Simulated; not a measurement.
# Ca2In4P4, r2SCAN: a self-consistent calculation at fixed positions

Program: an electronic-structure code (development build), plane waves with its own PAW datasets. The cell is strained, with displaced atoms. It was generated, and needn't be a real material.

## Input

Lengths are in Å, energies in eV and positions fractional. Keys for the starting density, mixing and convergence are left out.

```yaml
crystal:
  lattice:
    - [1.934572, 3.492605, -0.034951]
    - [-2.030841, 3.548186, -0.016865]
    - [-0.078281, -0.129484, 17.315134]
  atoms:
    - { symbol: Ca, position: [0.988515, 0.985162, 0.508079] }
    - { symbol: Ca, position: [0.00535, 0.993843, 0.004095] }
    - { symbol: In, position: [0.673752, 0.651918, 0.32994] }
    - { symbol: In, position: [0.311665, 0.343924, 0.834722] }
    - { symbol: In, position: [0.701228, 0.657823, 0.172311] }
    - { symbol: In, position: [0.334194, 0.342908, 0.674655] }
    - { symbol: P, position: [0.343081, 0.300419, 0.402901] }
    - { symbol: P, position: [0.651342, 0.687814, 0.894095] }
    - { symbol: P, position: [0.350224, 0.320428, 0.110645] }
    - { symbol: P, position: [0.660154, 0.670798, 0.605947] }
kpoints:
  mp_grid: { grid: [5, 5, 1], shift: [0.5, 0.5, 0.0] }
magnetization:
  spin_polarized: false
scf:
  occupations: { method: fermi_dirac, width: 0.0104 }
  lower_state_search: "off"
hamiltonian:
  pseudopotentials: { kind: paw }
  xc: r2scan
basis:
  ecutwfc: 500
```

## Result

- Free energy: -29134.7243 eV per cell, -2913.4724 eV per atom (its zero depends on the PAW datasets)
- Energy extrapolated to zero smearing: -29134.7243 eV per cell
- Valence electrons: 92
- k-points at the start of the run: 13
- Spin: not polarised

Electrons near each atom are the smooth valence density's integral over a sphere (radii in Å: Ca 1.40, In 1.40, P 1.39). The spheres may overlap, only waves up to 11 Å⁻¹ are summed, and the values aren't ionic charges.

| Atom | Electrons |
|---|---|
| Ca 1 | 8.47 |
| Ca 2 | 8.42 |
| In 3 | 11.49 |
| In 4 | 11.58 |
| In 5 | 11.58 |
| In 6 | 11.51 |
| P 7 | 4.57 |
| P 8 | 4.67 |
| P 9 | 4.67 |
| P 10 | 4.63 |

Long-wave Fourier components of the smooth valence density, as the integral over the cell of the density times exp(-iG·r), in electrons:

| h k l | d, Å | Re | Im |
|---|---|---|---|
| 0 0 1 | 17.313 | 0.23 | 0.24 |
| 0 0 2 | 8.657 | -3.44 | -0.62 |
| 0 0 3 | 5.771 | -0.91 | 1.02 |
| 0 0 4 | 4.328 | -12.5 | -0.08 |
| 1 1 0 | 3.519 | -10.8 | 1.45 |
| 0 1 0 | 3.496 | -10.6 | 0.60 |
| 0 0 5 | 3.463 | -1.24 | 0.22 |
| 1 1 -1 | 3.459 | 19.2 | -1.15 |
| 1 1 1 | 3.438 | -21.2 | 0.73 |
| 0 1 1 | 3.427 | 19.0 | -0.26 |
| 0 1 -1 | 3.426 | -19.2 | -0.53 |
| 1 0 0 | 3.414 | -6.98 | 0.72 |
| 1 0 -1 | 3.359 | -20.9 | -0.33 |
| 1 0 1 | 3.339 | 22.6 | -1.74 |

This state isn't known to be the ground state.
